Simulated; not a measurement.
# O2IH, revPBE0: a self-consistent calculation at fixed positions

Program: an electronic-structure code (development build), plane waves with its own PAW datasets. The system is an isolated atom, molecule or cluster in a periodic box.

## Input

Lengths are in Å, energies in eV and positions fractional. Keys for the starting density, mixing and convergence are left out.

```yaml
crystal:
  lattice:
    - [9.21149, 0.0, 0.0]
    - [0.0, 10.364452, 0.0]
    - [0.0, 0.0, 11.176567]
  atoms:
    - { symbol: O, position: [0.448983148, 0.516017326, 0.474050591] }
    - { symbol: O, position: [0.510094897, 0.516174036, 0.581792424] }
    - { symbol: I, position: [0.551016852, 0.399037406, 0.370042415] }
    - { symbol: H, position: [0.475487779, 0.600962594, 0.629957585] }
kpoints:
  mp_grid: { grid: [1, 1, 1], shift: [0, 0, 0] }
magnetization:
  spin_polarized: false
scf:
  occupations: { method: fermi_dirac, width: 0.0147 }
hamiltonian:
  pseudopotentials: { kind: paw }
  xc: revpbe0
basis:
  ecutwfc: 420
```

## Result

- Free energy: -8668.3566 eV per cell, -2167.0892 eV per atom (its zero depends on the PAW datasets)
- Valence electrons: 30
- k-points at the start of the run: 1
- Spin: not polarised

Electrons near each atom are the smooth valence density's integral over a sphere (radii in Å: O 0.95, I 1.40, H 0.66). The spheres may overlap, only waves up to 11 Å⁻¹ are summed, and the values aren't ionic charges.

| Atom | Electrons |
|---|---|
| O 1 | 5.93 |
| O 2 | 5.96 |
| I 3 | 15.19 |
| H 4 | 0.80 |

Long-wave Fourier components of the smooth valence density, as its integral over the cell times exp(-iG·r), in electrons:

| h k l | d, Å | Re | Im |
|---|---|---|---|
| 0 0 1 | 11.177 | -22.7 | -9.25 |
| 0 1 0 | 10.364 | -25.4 | -7.90 |
| 1 0 0 | 9.211 | -27.2 | 3.40 |
| 0 1 1 | 7.600 | 12.5 | 11.6 |
| 0 1 -1 | 7.600 | 26.6 | -1.79 |
| 1 0 1 | 7.108 | 23.7 | 6.25 |
| 1 0 -1 | 7.108 | 17.7 | -9.80 |
| 1 1 0 | 6.885 | 26.1 | 4.62 |
| 1 -1 0 | 6.885 | 20.2 | -9.32 |
| 1 1 1 | 5.862 | -15.9 | -10.9 |
| 1 1 -1 | 5.862 | -24.0 | 4.45 |
| 1 -1 1 | 5.862 | -24.5 | 1.53 |
| 1 -1 -1 | 5.862 | -7.25 | 9.22 |
| 0 0 2 | 5.588 | 7.16 | 10.5 |

This state isn't known to be the ground state.
